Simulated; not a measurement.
# F3Mo, PBE0: a self-consistent calculation at fixed positions

Program: an electronic-structure code (development build), plane waves with its own PAW datasets. The cell is strained, with displaced atoms. It was generated, and needn't be a real material.

## Input

Lengths are in Å, energies in eV and positions fractional. Keys for the starting density, mixing and convergence are left out.

```yaml
crystal:
  lattice:
    - [3.903065, -0.083613, 0.123574]
    - [-0.083613, 3.983695, 0.094306]
    - [0.123574, 0.094306, 3.944922]
  atoms:
    - { symbol: F, position: [0.493989, 0.998821, 0.004904] }
    - { symbol: F, position: [0.007435, 0.502958, 0.972228] }
    - { symbol: F, position: [0.987836, 0.985401, 0.505349] }
    - { symbol: Mo, position: [0.008824, 0.986436, 0.000315], spin: 2.0 }
kpoints:
  mp_grid: { grid: [5, 5, 5], shift: [0, 0, 0] }
magnetization:
  spin_polarized: true
scf:
  occupations: { method: fermi_dirac }
hamiltonian:
  pseudopotentials: { kind: paw }
  xc: pbe0
basis:
  ecutwfc: 420
```

## Result

- Free energy: -7383.2706 eV per cell, -1845.8176 eV per atom (its zero depends on the PAW datasets)
- Energy extrapolated to zero smearing: -7383.2706 eV per cell
- Valence electrons: 35
- k-points at the start of the run: 63
- Spin: collinear
- Total spin moment of the cell: about 3.0 μB

Electrons near each atom are the smooth valence density's integral over a sphere (radii in Å: F 0.96, Mo 1.40). The spheres may overlap, only waves up to 11 Å⁻¹ are summed, and the values aren't ionic charges. The spin moments are the program's own, from other spheres that don't overlap.

| Atom | Electrons | Spin moment, μB |
|---|---|---|
| F 1 | 6.87 | 0.09 |
| F 2 | 6.84 | 0.08 |
| F 3 | 6.85 | 0.08 |
| Mo 4 | 13.19 | 1.51 |

Long-wave Fourier components of the smooth valence density, as the integral over the cell of the density times exp(-iG·r), in electrons:

| h k l | d, Å | Re | Im |
|---|---|---|---|
| 0 1 0 | 3.977 | 15.6 | 1.53 |
| 0 0 1 | 3.935 | 15.5 | 1.07 |
| 1 0 0 | 3.894 | 15.5 | -0.57 |
| 0 1 1 | 2.869 | 1.98 | -0.67 |
| 1 0 1 | 2.862 | 1.87 | -0.01 |
| 1 -1 0 | 2.847 | 1.83 | -1.12 |
| 0 1 -1 | 2.731 | 1.82 | 1.17 |
| 1 1 0 | 2.723 | 1.64 | 1.18 |
| 1 0 -1 | 2.683 | 1.54 | -2.42 |
| 1 1 1 | 2.327 | -8.12 | -1.03 |
| 1 -1 1 | 2.320 | -8.19 | -1.27 |
| 1 -1 -1 | 2.294 | -8.09 | -0.23 |
| 1 1 -1 | 2.160 | -7.69 | -0.01 |
| 0 2 0 | 1.989 | 16.3 | 1.37 |

This state isn't known to be the ground state.
